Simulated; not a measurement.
# TbTi, PBE: a self-consistent calculation at fixed positions

Program: an electronic-structure code (development build), plane waves with its own PAW datasets. The cell is a known structure type with other elements put in, at an estimated volume. It was generated, and needn't be a real material.

## Input

Lengths are in Å, energies in eV and positions fractional. Keys for the starting density, mixing and convergence are left out.

```yaml
crystal:
  lattice:
    - [3.525971, 0.0, 0.0]
    - [0.0, 3.525971, 0.0]
    - [0.0, 0.0, 3.525971]
  atoms:
    - { symbol: Tb, position: [0.0, 0.0, 0.0] }
    - { symbol: Ti, position: [0.5, 0.5, 0.5] }
kpoints:
  mp_grid: { grid: [5, 5, 5], shift: [0.5, 0.5, 0.5] }
magnetization:
  spin_polarized: false
scf:
  occupations: { method: fermi_dirac }
  lower_state_search: "off"
hamiltonian:
  pseudopotentials: { kind: paw }
  xc: pbe
basis:
  ecutwfc: 420
```

## Result

- Free energy: -12437.8868 eV per cell, -6218.9434 eV per atom (its zero depends on the PAW datasets)
- Energy extrapolated to zero smearing: -12437.5340 eV per cell
- Valence electrons: 31
- k-points at the start of the run: 10
- Spin: not polarised

Electrons near each atom are the smooth valence density's integral over a sphere (radii in Å: Tb 1.40, Ti 1.40). The spheres may overlap, only waves up to 11 Å⁻¹ are summed, and the values aren't ionic charges.

| Atom | Electrons |
|---|---|
| Tb 1 | 17.08 |
| Ti 2 | 10.79 |

Long-wave Fourier components of the smooth valence density, as its integral over the cell times exp(-iG·r), in electrons:

| h k l | d, Å | Re | Im |
|---|---|---|---|
| 0 0 1 | 3.526 | 4.85 | 0.00 |
| 0 1 0 | 3.526 | 4.85 | 0.00 |
| 1 0 0 | 3.526 | 4.85 | 0.00 |
| 0 1 1 | 2.493 | 16.0 | 0.00 |
| 0 1 -1 | 2.493 | 16.0 | 0.00 |
| 1 0 1 | 2.493 | 16.0 | 0.00 |
| 1 0 -1 | 2.493 | 16.0 | 0.00 |
| 1 1 0 | 2.493 | 16.0 | 0.00 |
| 1 -1 0 | 2.493 | 16.0 | 0.00 |
| 1 1 1 | 2.036 | 3.00 | 0.00 |
| 1 1 -1 | 2.036 | 3.00 | 0.00 |
| 1 -1 1 | 2.036 | 3.00 | 0.00 |
| 1 -1 -1 | 2.036 | 3.00 | 0.00 |
| 0 0 2 | 1.763 | 10.5 | 0.00 |

This state isn't known to be the ground state.
